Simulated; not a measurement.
# V2F4, r2SCAN +U: a self-consistent calculation at fixed positions

Program: an electronic-structure code (development build), plane waves with its own PAW datasets. The cell is a known structure type with other elements put in, at an estimated volume. It was generated, and needn't be a real material.

## Input

Lengths are in Å, energies in eV and positions fractional. Keys for the starting density, mixing and convergence are left out.

```yaml
crystal:
  lattice:
    - [4.95864736, 0.0, 0.0]
    - [0.0, 4.95864736, 0.0]
    - [0.0, 0.0, 3.25957516]
  atoms:
    - { symbol: V, position: [0.0, 0.0, 0.0], spin: 3.0 }
    - { symbol: V, position: [0.5, 0.5, 0.5], spin: 3.0 }
    - { symbol: F, position: [0.304, 0.304, 0.0] }
    - { symbol: F, position: [0.696, 0.696, 0.0] }
    - { symbol: F, position: [0.804, 0.196, 0.5] }
    - { symbol: F, position: [0.196, 0.804, 0.5] }
kpoints:
  mp_grid: { grid: [4, 4, 6], shift: [0.0, 0.0, 0.0] }
magnetization:
  spin_polarized: true
scf:
  occupations: { method: fermi_dirac, width: 0.0354 }
hamiltonian:
  pseudopotentials: { kind: paw }
  xc: r2scan
  hubbard:
    projectors: all-electron-ortho-atomic
    sites: [{ species: V, l: d, u_eff: 2.97 }]
basis:
  ecutwfc: 500
```

## Result

- Free energy: -9078.3891 eV per cell, -1513.0649 eV per atom (its zero depends on the PAW datasets)
- Energy extrapolated to zero smearing: -9078.3891 eV per cell
- Valence electrons: 54
- k-points at the start of the run: 24
- Spin: collinear
- Total spin moment of the cell: about 6.0 μB

Electrons near each atom are the smooth valence density's integral over a sphere (radii in Å: V 1.40, F 0.96). The spheres may overlap, only waves up to 11 Å⁻¹ are summed, and the values aren't ionic charges. The spin moments are the program's own, from other spheres that don't overlap.

| Atom | Electrons | Spin moment, μB |
|---|---|---|
| V 1 | 11.98 | 2.35 |
| V 2 | 11.98 | 2.35 |
| F 3 | 6.77 | 0.02 |
| F 4 | 6.77 | 0.02 |
| F 5 | 6.77 | 0.02 |
| F 6 | 6.77 | 0.02 |

Long-wave Fourier components of the smooth valence density, as its integral over the cell times exp(-iG·r), in electrons:

| h k l | d, Å | Re | Im |
|---|---|---|---|
| 1 1 0 | 3.506 | 20.9 | 0.00 |
| 1 -1 0 | 3.506 | 20.9 | 0.00 |
| 0 1 1 | 2.724 | 8.68 | 0.00 |
| 0 1 -1 | 2.724 | 8.68 | 0.00 |
| 1 0 1 | 2.724 | 8.68 | 0.00 |
| 1 0 -1 | 2.724 | 8.68 | 0.00 |
| 0 2 0 | 2.479 | -0.63 | 0.00 |
| 2 0 0 | 2.479 | -0.63 | 0.00 |
| 1 1 1 | 2.387 | -16.9 | 0.00 |
| 1 1 -1 | 2.387 | -16.9 | 0.00 |
| 1 -1 1 | 2.387 | 16.9 | 0.00 |
| 1 -1 -1 | 2.387 | 16.9 | 0.00 |
| 1 2 0 | 2.218 | 10.5 | 0.00 |
| 1 -2 0 | 2.218 | -10.5 | 0.00 |

This state isn't known to be the ground state.
